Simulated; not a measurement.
# Mo2Rb4O8, r2SCAN: a self-consistent calculation at fixed positions

Program: an electronic-structure code (development build), plane waves with its own PAW datasets. The cell is strained, with displaced atoms. It was generated, and needn't be a real material.

## Input

Lengths are in Å, energies in eV and positions fractional. Keys for the starting density, mixing and convergence are left out.

```yaml
crystal:
  lattice:
    - [-0.004974, 6.352834, 0.048256]
    - [6.515517, -3.181516, -0.033512]
    - [3.457973, -0.057259, -7.189877]
  atoms:
    - { symbol: Mo, position: [0.156329, 0.343177, 0.766842] }
    - { symbol: Mo, position: [0.809988, 0.62728, 0.233758] }
    - { symbol: Rb, position: [0.501586, 0.039411, 0.74188] }
    - { symbol: Rb, position: [0.488686, 0.959805, 0.231086] }
    - { symbol: O, position: [0.317419, 0.63187, 0.658797] }
    - { symbol: O, position: [0.662029, 0.338308, 0.373557] }
    - { symbol: O, position: [0.101485, 0.171899, 0.621321] }
    - { symbol: O, position: [0.934209, 0.885417, 0.295779] }
    - { symbol: Rb, position: [0.851098, 0.708956, 0.669843] }
    - { symbol: Rb, position: [0.166702, 0.333123, 0.252374] }
    - { symbol: O, position: [0.429018, 0.290064, 0.944277] }
    - { symbol: O, position: [0.121003, 0.719813, 0.072262] }
    - { symbol: O, position: [0.626666, 0.703759, 0.077947] }
    - { symbol: O, position: [0.89906, 0.290918, 0.928135] }
kpoints:
  mp_grid: { grid: [3, 3, 3], shift: [0.5, 0.0, 0.0] }
magnetization:
  spin_polarized: false
scf:
  occupations: { method: fermi_dirac }
  lower_state_search: "off"
hamiltonian:
  pseudopotentials: { kind: paw }
  xc: r2scan
basis:
  ecutwfc: 500
```

## Result

- Free energy: -27600.8013 eV per cell, -1971.4858 eV per atom (its zero depends on the PAW datasets)
- Energy extrapolated to zero smearing: -27600.8013 eV per cell
- Valence electrons: 112
- k-points at the start of the run: 14
- Spin: not polarised

Electrons near each atom are the smooth valence density's integral over a sphere (radii in Å: Mo 1.40, Rb 1.40, O 0.95). The spheres may overlap, only waves up to 11 Å⁻¹ are summed, and the values aren't ionic charges.

| Atom | Electrons |
|---|---|
| Mo 1 | 13.34 |
| Mo 2 | 13.65 |
| Rb 3 | 7.47 |
| Rb 4 | 7.47 |
| O 5 | 5.78 |
| O 6 | 5.78 |
| O 7 | 5.60 |
| O 8 | 5.60 |
| Rb 9 | 7.48 |
| Rb 10 | 7.50 |
| O 11 | 5.43 |
| O 12 | 5.53 |
| O 13 | 5.68 |
| O 14 | 5.58 |

Long-wave Fourier components of the smooth valence density, as its integral over the cell times exp(-iG·r), in electrons:

| h k l | d, Å | Re | Im |
|---|---|---|---|
| 0 0 1 | 7.184 | 7.56 | -2.58 |
| 0 1 1 | 5.997 | 14.3 | 0.70 |
| 0 1 0 | 5.865 | -11.2 | -2.55 |
| 1 0 0 | 5.598 | 8.21 | -0.26 |
| 1 -1 0 | 5.574 | 8.75 | -0.38 |
| 1 -1 -1 | 4.964 | 13.8 | 3.07 |
| 1 0 1 | 4.901 | 16.1 | 0.06 |
| 1 0 -1 | 4.051 | -21.1 | -0.82 |
| 1 -1 1 | 3.998 | -20.4 | -2.17 |
| 0 1 2 | 3.913 | 24.0 | -2.88 |
| 0 1 -1 | 3.805 | -19.9 | 0.89 |
| 0 0 2 | 3.592 | -28.3 | -8.53 |
| 1 -2 -1 | 3.572 | -12.1 | -0.18 |
| 1 1 1 | 3.561 | -6.01 | -1.17 |

This state isn't known to be the ground state.
